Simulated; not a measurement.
# Ca2O2, PBE: a self-consistent calculation at fixed positions

Program: an electronic-structure code (development build), plane waves with its own PAW datasets. The cell is strained, with displaced atoms. It was generated, and needn't be a real material.

## Input

Lengths are in Å, energies in eV and positions fractional. Keys for the starting density, mixing and convergence are left out.

```yaml
crystal:
  lattice:
    - [-4.916328, 2.645792, 2.624831]
    - [2.347344, -0.046588, 2.449778]
    - [2.362207, 2.51533, -0.061451]
  atoms:
    - { symbol: Ca, position: [0.960234, 0.985009, 0.025854] }
    - { symbol: Ca, position: [0.463303, 0.510371, 0.472757] }
    - { symbol: O, position: [0.295684, 0.774739, 0.768012] }
    - { symbol: O, position: [0.74489, 0.195417, 0.336026] }
kpoints:
  mp_grid: { grid: [3, 6, 6], shift: [0.5, 0.0, 0.0] }
magnetization:
  spin_polarized: false
scf:
  occupations: { method: fermi_dirac }
  lower_state_search: "off"
hamiltonian:
  pseudopotentials: { kind: paw }
  xc: pbe
basis:
  ecutwfc: 420
```

## Result

- Free energy: -4774.7557 eV per cell, -1193.6889 eV per atom (its zero depends on the PAW datasets)
- Energy extrapolated to zero smearing: -4774.7557 eV per cell
- Valence electrons: 32
- k-points at the start of the run: 56
- Spin: not polarised

Electrons near each atom are the smooth valence density's integral over a sphere (radii in Å: Ca 1.40, O 0.95). The spheres may overlap, only waves up to 11 Å⁻¹ are summed, and the values aren't ionic charges.

| Atom | Electrons |
|---|---|
| Ca 1 | 8.54 |
| Ca 2 | 8.74 |
| O 3 | 5.64 |
| O 4 | 5.63 |

Long-wave Fourier components of the smooth valence density, as its integral over the cell times exp(-iG·r), in electrons:

| h k l | d, Å | Re | Im |
|---|---|---|---|
| 1 0 0 | 5.908 | -1.93 | 0.37 |
| 0 0 1 | 3.047 | -1.92 | -1.26 |
| 0 1 0 | 2.988 | 2.24 | 1.11 |
| 2 0 0 | 2.954 | 1.53 | 7.39 |
| 1 0 -1 | 2.888 | 2.32 | 0.86 |
| 1 -1 0 | 2.862 | 1.96 | 4.39 |
| 1 -1 -1 | 2.861 | 0.84 | 1.14 |
| 0 1 1 | 2.791 | 2.16 | 2.22 |
| 1 0 1 | 2.558 | 16.7 | -1.25 |
| 1 1 0 | 2.507 | 16.6 | 2.15 |
| 2 -1 -1 | 2.403 | 15.5 | 3.84 |
| 2 0 -1 | 2.297 | 2.86 | 1.69 |
| 2 -1 0 | 2.297 | 0.68 | -0.65 |
| 1 1 1 | 2.282 | 1.44 | -1.14 |

This state isn't known to be the ground state.
